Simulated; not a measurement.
# Se4Si4, PBE: a self-consistent calculation at fixed positions

Program: an electronic-structure code (development build), plane waves with its own PAW datasets. The cell is a known structure type with other elements put in, at an estimated volume. It was generated, and needn't be a real material.

## Input

Lengths are in Å, energies in eV and positions fractional. Keys for the starting density, mixing and convergence are left out.

```yaml
crystal:
  lattice:
    - [1.859298, 3.220395, 0.0]
    - [-1.859298, 3.220395, 0.0]
    - [0.0, 0.0, 15.815206]
  atoms:
    - { symbol: Se, position: [0.6667, 0.6666, 0.15] }
    - { symbol: Se, position: [0.6666, 0.6667, 0.85] }
    - { symbol: Si, position: [0.3333, 0.3334, 0.425] }
    - { symbol: Si, position: [0.3334, 0.3333, 0.575] }
    - { symbol: Si, position: [0.0, 0.0, 0.075] }
    - { symbol: Si, position: [0.0, 0.0, 0.925] }
    - { symbol: Se, position: [0.0, 0.0, 0.35] }
    - { symbol: Se, position: [0.0, 0.0, 0.65] }
kpoints:
  mp_grid: { grid: [6, 6, 2], shift: [0.0, 0.0, 0.5] }
magnetization:
  spin_polarized: false
scf:
  occupations: { method: fermi_dirac, width: 0.1295 }
  lower_state_search: "off"
hamiltonian:
  pseudopotentials: { kind: paw }
  xc: pbe
basis:
  ecutwfc: 420
```

## Result

- Free energy: -24418.1837 eV per cell, -3052.2730 eV per atom (its zero depends on the PAW datasets)
- Energy extrapolated to zero smearing: -24418.0090 eV per cell
- Valence electrons: 80
- k-points at the start of the run: 21
- Spin: not polarised

Electrons near each atom are the smooth valence density's integral over a sphere (radii in Å: Se 1.40, Si 1.40). The spheres may overlap, only waves up to 11 Å⁻¹ are summed, and the values aren't ionic charges.

| Atom | Electrons |
|---|---|
| Se 1 | 15.08 |
| Se 2 | 15.08 |
| Si 3 | 3.30 |
| Si 4 | 3.30 |
| Si 5 | 3.29 |
| Si 6 | 3.29 |
| Se 7 | 15.08 |
| Se 8 | 15.08 |

Long-wave Fourier components of the smooth valence density, as its integral over the cell times exp(-iG·r), in electrons:

| h k l | d, Å | Re | Im |
|---|---|---|---|
| 0 0 2 | 7.908 | -10.7 | 0.00 |
| 0 0 4 | 3.954 | -42.6 | 0.00 |
| 0 1 0 | 3.220 | 12.6 | 17.5 |
| 1 0 0 | 3.220 | 12.6 | 17.5 |
| 1 1 0 | 3.220 | 12.6 | -17.5 |
| 0 1 1 | 3.156 | -16.6 | 13.2 |
| 0 1 -1 | 3.156 | -16.6 | 13.2 |
| 1 0 1 | 3.156 | -16.6 | 13.2 |
| 1 0 -1 | 3.156 | -16.6 | 13.2 |
| 1 1 1 | 3.156 | -16.6 | -13.2 |
| 1 1 -1 | 3.156 | -16.6 | -13.2 |
| 0 1 2 | 2.982 | -2.76 | -6.82 |
| 0 1 -2 | 2.982 | -2.75 | -6.83 |
| 1 0 2 | 2.982 | -2.75 | -6.83 |

This state isn't known to be the ground state.
